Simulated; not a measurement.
# CaGe3, HSE06: a self-consistent calculation at fixed positions

Program: an electronic-structure code (development build), plane waves with its own PAW datasets. The cell is a known structure type with other elements put in, at an estimated volume. It was generated, and needn't be a real material.

## Input

Lengths are in Å, energies in eV and positions fractional. Keys for the starting density, mixing and convergence are left out.

```yaml
crystal:
  lattice:
    - [4.290606, 0.0, 0.0]
    - [0.0, 4.290606, 0.0]
    - [0.0, 0.0, 4.290606]
  atoms:
    - { symbol: Ca, position: [0.0, 0.0, 0.0] }
    - { symbol: Ge, position: [0.0, 0.5, 0.5] }
    - { symbol: Ge, position: [0.5, 0.0, 0.5] }
    - { symbol: Ge, position: [0.5, 0.5, 0.0] }
kpoints:
  mp_grid: { grid: [3, 3, 3], shift: [0, 0, 0] }
magnetization:
  spin_polarized: false
scf:
  occupations: { method: methfessel_paxton, width: 0.174 }
hamiltonian:
  pseudopotentials: { kind: paw }
  xc: hse06
basis:
  ecutwfc: 420
```

## Result

The hybrid ran on the mesh above. Its free energy and density were then corrected to a 4×4×4 mesh, by adding the change that a PBE run showed between the two meshes.

- Free energy: -14705.5161 eV per cell, -3676.3790 eV per atom (its zero depends on the PAW datasets)
- Valence electrons: 52
- k-points at the start of the run: 4
- Spin: not polarised

Electrons near each atom are the smooth valence density's integral over a sphere (radii in Å: Ca 1.40, Ge 1.40). The spheres may overlap, only waves up to 11 Å⁻¹ are summed, and the values aren't ionic charges.

| Atom | Electrons |
|---|---|
| Ca 1 | 8.66 |
| Ge 2 | 12.79 |
| Ge 3 | 12.79 |
| Ge 4 | 12.79 |

Long-wave Fourier components of the smooth valence density, as the integral over the cell of the density times exp(-iG·r), in electrons:

| h k l | d, Å | Re | Im |
|---|---|---|---|
| 0 0 1 | 4.291 | -4.17 | 0.00 |
| 0 1 0 | 4.291 | -4.17 | 0.00 |
| 1 0 0 | 4.291 | -4.17 | 0.00 |
| 0 1 1 | 3.034 | -4.08 | 0.00 |
| 0 1 -1 | 3.034 | -4.08 | 0.00 |
| 1 0 1 | 3.034 | -4.08 | 0.00 |
| 1 0 -1 | 3.034 | -4.08 | 0.00 |
| 1 1 0 | 3.034 | -4.08 | 0.00 |
| 1 -1 0 | 3.034 | -4.08 | 0.00 |
| 1 1 1 | 2.477 | 30.2 | 0.00 |
| 1 1 -1 | 2.477 | 30.2 | 0.00 |
| 1 -1 1 | 2.477 | 30.2 | 0.00 |
| 1 -1 -1 | 2.477 | 30.2 | 0.00 |
| 0 0 2 | 2.145 | 27.0 | 0.00 |

This state isn't known to be the ground state.
